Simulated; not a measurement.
# BaAlGeH, PBE: a self-consistent calculation at fixed positions

Program: an electronic-structure code (development build), plane waves with its own PAW datasets. The cell is strained, with displaced atoms. It was generated, and needn't be a real material.

## Input

Lengths are in Å, energies in eV and positions fractional. Keys for the starting density, mixing and convergence are left out.

```yaml
crystal:
  lattice:
    - [2.204287, 3.769722, -0.056607]
    - [-2.234394, 3.787105, -0.053445]
    - [-0.003796, -0.076279, 5.10331]
  atoms:
    - { symbol: Ba, position: [0.995743, 0.005977, 0.993328] }
    - { symbol: Al, position: [0.670605, 0.661718, 0.540926] }
    - { symbol: Ge, position: [0.331736, 0.333621, 0.45081] }
    - { symbol: H, position: [0.672872, 0.665914, 0.885243] }
kpoints:
  mp_grid: { grid: [5, 5, 4], shift: [0.0, 0.5, 0.0] }
magnetization:
  spin_polarized: false
scf:
  occupations: { method: fermi_dirac }
  lower_state_search: "off"
hamiltonian:
  pseudopotentials: { kind: paw }
  xc: pbe
basis:
  ecutwfc: 420
```

## Result

- Free energy: -10799.9987 eV per cell, -2699.9997 eV per atom (its zero depends on the PAW datasets)
- Energy extrapolated to zero smearing: -10799.9982 eV per cell
- Valence electrons: 28
- k-points at the start of the run: 51
- Spin: not polarised

Electrons near each atom are the smooth valence density's integral over a sphere (radii in Å: Ba 1.40, Al 1.40, Ge 1.40, H 0.66). The spheres may overlap, only waves up to 11 Å⁻¹ are summed, and the values aren't ionic charges.

| Atom | Electrons |
|---|---|
| Ba 1 | 7.40 |
| Al 2 | 2.15 |
| Ge 3 | 13.01 |
| H 4 | 0.68 |

Long-wave Fourier components of the smooth valence density, as its integral over the cell times exp(-iG·r), in electrons:

| h k l | d, Å | Re | Im |
|---|---|---|---|
| 0 0 1 | 5.102 | -5.95 | -2.38 |
| 0 1 0 | 3.840 | -1.59 | -8.14 |
| 1 0 0 | 3.814 | -1.41 | -7.82 |
| 1 1 0 | 3.777 | -1.68 | 7.82 |
| 0 1 -1 | 3.088 | 11.5 | 6.72 |
| 1 1 -1 | 3.079 | 5.14 | -9.49 |
| 1 0 -1 | 3.079 | 11.4 | 6.99 |
| 0 1 1 | 3.048 | 5.02 | 9.31 |
| 1 0 1 | 3.031 | 4.84 | 9.57 |
| 1 1 1 | 2.994 | 11.1 | -6.74 |
| 0 0 2 | 2.551 | 9.63 | 5.82 |
| 1 -1 0 | 2.219 | 9.91 | 0.17 |
| 1 2 0 | 2.198 | 9.77 | -0.04 |
| 2 1 0 | 2.183 | 9.65 | 0.12 |

This state isn't known to be the ground state.
